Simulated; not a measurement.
# NF6K2Na, r2SCAN: a self-consistent calculation at fixed positions

Program: an electronic-structure code (development build), plane waves with its own PAW datasets. The cell is a known structure type with other elements put in, then strained and with its atoms displaced. It was generated, and needn't be a real material.

## Input

Lengths are in Å, energies in eV and positions fractional. Keys for the starting density, mixing and convergence are left out.

```yaml
crystal:
  lattice:
    - [0.075449, 3.700273, 3.949718]
    - [4.132495, -0.066934, 4.092101]
    - [4.177678, 3.887839, -0.112117]
  atoms:
    - { symbol: "N", position: [0.992502, 0.975963, 0.025582] }
    - { symbol: F, position: [0.797113, 0.218949, 0.225519] }
    - { symbol: F, position: [0.239308, 0.755417, 0.217325] }
    - { symbol: F, position: [0.227661, 0.772199, 0.764348] }
    - { symbol: F, position: [0.768653, 0.208224, 0.788995] }
    - { symbol: F, position: [0.243384, 0.243648, 0.776366] }
    - { symbol: F, position: [0.781911, 0.780776, 0.23076] }
    - { symbol: K, position: [0.234473, 0.220138, 0.253818] }
    - { symbol: K, position: [0.733498, 0.764567, 0.739257] }
    - { symbol: Na, position: [0.539605, 0.504246, 0.490469] }
kpoints:
  mp_grid: { grid: [4, 4, 4], shift: [0.5, 0.0, 0.5] }
magnetization:
  spin_polarized: false
scf:
  occupations: { method: fermi_dirac }
  lower_state_search: "off"
hamiltonian:
  pseudopotentials: { kind: paw }
  xc: r2scan
basis:
  ecutwfc: 500
```

## Result

- Free energy: -9816.1952 eV per cell, -981.6195 eV per atom (its zero depends on the PAW datasets)
- Energy extrapolated to zero smearing: -9816.1952 eV per cell
- Valence electrons: 74
- k-points at the start of the run: 32
- Spin: not polarised

Electrons near each atom are the smooth valence density's integral over a sphere (radii in Å: N 1.02, F 0.96, K 1.40, Na 1.40). The spheres may overlap, only waves up to 11 Å⁻¹ are summed, and the values aren't ionic charges.

| Atom | Electrons |
|---|---|
| N 1 | 4.19 |
| F 2 | 6.65 |
| F 3 | 6.69 |
| F 4 | 6.65 |
| F 5 | 6.69 |
| F 6 | 6.67 |
| F 7 | 6.68 |
| K 8 | 7.86 |
| K 9 | 7.85 |
| Na 10 | 8.65 |

Long-wave Fourier components of the smooth valence density, as its integral over the cell times exp(-iG·r), in electrons:

| h k l | d, Å | Re | Im |
|---|---|---|---|
| 0 0 1 | 4.757 | 1.80 | -0.82 |
| 0 1 0 | 4.682 | 3.52 | 0.80 |
| 1 1 1 | 4.574 | -0.65 | 1.36 |
| 1 0 0 | 4.459 | 1.77 | 1.46 |
| 0 1 1 | 4.116 | 11.1 | -1.45 |
| 1 1 0 | 4.070 | 11.0 | -0.83 |
| 1 0 1 | 3.820 | 11.1 | -4.49 |
| 1 2 1 | 2.907 | 8.30 | 5.50 |
| 1 0 -1 | 2.881 | 8.81 | 0.92 |
| 0 1 -1 | 2.880 | 9.15 | -0.35 |
| 1 1 2 | 2.844 | 8.68 | -2.25 |
| 1 -1 0 | 2.758 | 8.86 | 1.20 |
| 2 1 1 | 2.700 | 7.46 | 0.90 |
| 0 1 2 | 2.494 | -3.51 | -1.25 |

This state isn't known to be the ground state.
